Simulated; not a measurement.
# Ge4Ba2, a composed functional: a self-consistent calculation at fixed positions

Program: an electronic-structure code (development build), plane waves with its own PAW datasets. The cell is disordered. It was generated, and needn't be a real material.

## Input

Lengths are in Å, energies in eV and positions fractional. Keys for the starting density, mixing and convergence are left out.

```yaml
crystal:
  lattice:
    - [6.309844, -0.004593, -0.728159]
    - [-0.040184, 4.806158, 1.617376]
    - [-1.240314, 0.434348, 6.442406]
  atoms:
    - { symbol: Ge, position: [0.39806, 0.195724, 0.197019] }
    - { symbol: Ge, position: [0.724958, 0.880177, 0.55327] }
    - { symbol: Ge, position: [0.052095, 0.516189, 0.871449] }
    - { symbol: Ge, position: [0.619597, 0.475825, 0.901669] }
    - { symbol: Ba, position: [0.930706, 0.870822, 0.153196] }
    - { symbol: Ba, position: [0.233997, 0.141593, 0.638513] }
kpoints:
  mp_grid: { grid: [3, 4, 3], shift: [0.5, 0.5, 0.5] }
magnetization:
  spin_polarized: false
scf:
  occupations: { method: fermi_dirac, width: 0.0284 }
  lower_state_search: "off"
hamiltonian:
  pseudopotentials: { kind: paw }
  xc: { exchange: b88, correlation: none }
basis:
  ecutwfc: 420
```

## Result

- Free energy: -28831.8972 eV per cell, -4805.3162 eV per atom (its zero depends on the PAW datasets)
- Energy extrapolated to zero smearing: -28831.8912 eV per cell
- Valence electrons: 76
- k-points at the start of the run: 18
- Spin: not polarised

Electrons near each atom are the smooth valence density's integral over a sphere (radii in Å: Ge 1.40, Ba 1.40). The spheres may overlap, only waves up to 11 Å⁻¹ are summed, and the values aren't ionic charges.

| Atom | Electrons |
|---|---|
| Ge 1 | 12.82 |
| Ge 2 | 12.81 |
| Ge 3 | 12.92 |
| Ge 4 | 12.83 |
| Ba 5 | 7.42 |
| Ba 6 | 7.40 |

Long-wave Fourier components of the smooth valence density, as its integral over the cell times exp(-iG·r), in electrons:

| h k l | d, Å | Re | Im |
|---|---|---|---|
| 1 0 0 | 6.042 | -2.03 | 5.32 |
| 0 0 1 | 5.800 | 10.7 | 8.24 |
| 1 0 -1 | 5.020 | 7.87 | -11.3 |
| 0 1 0 | 4.684 | -2.86 | -3.97 |
| 0 1 1 | 4.600 | -30.1 | -22.8 |
| 1 -1 -1 | 3.996 | 2.37 | -11.1 |
| 1 1 0 | 3.847 | -20.5 | 12.4 |
| 1 0 1 | 3.662 | -4.44 | 2.88 |
| 1 -1 0 | 3.572 | 13.2 | -11.5 |
| 1 1 1 | 3.397 | 17.0 | -1.50 |
| 0 1 -1 | 3.111 | -14.1 | 7.25 |
| 2 0 -1 | 3.095 | -3.56 | -0.06 |
| 1 -1 -2 | 3.067 | 1.55 | 26.6 |
| 1 1 -1 | 3.044 | -0.66 | -2.72 |

This state isn't known to be the ground state.
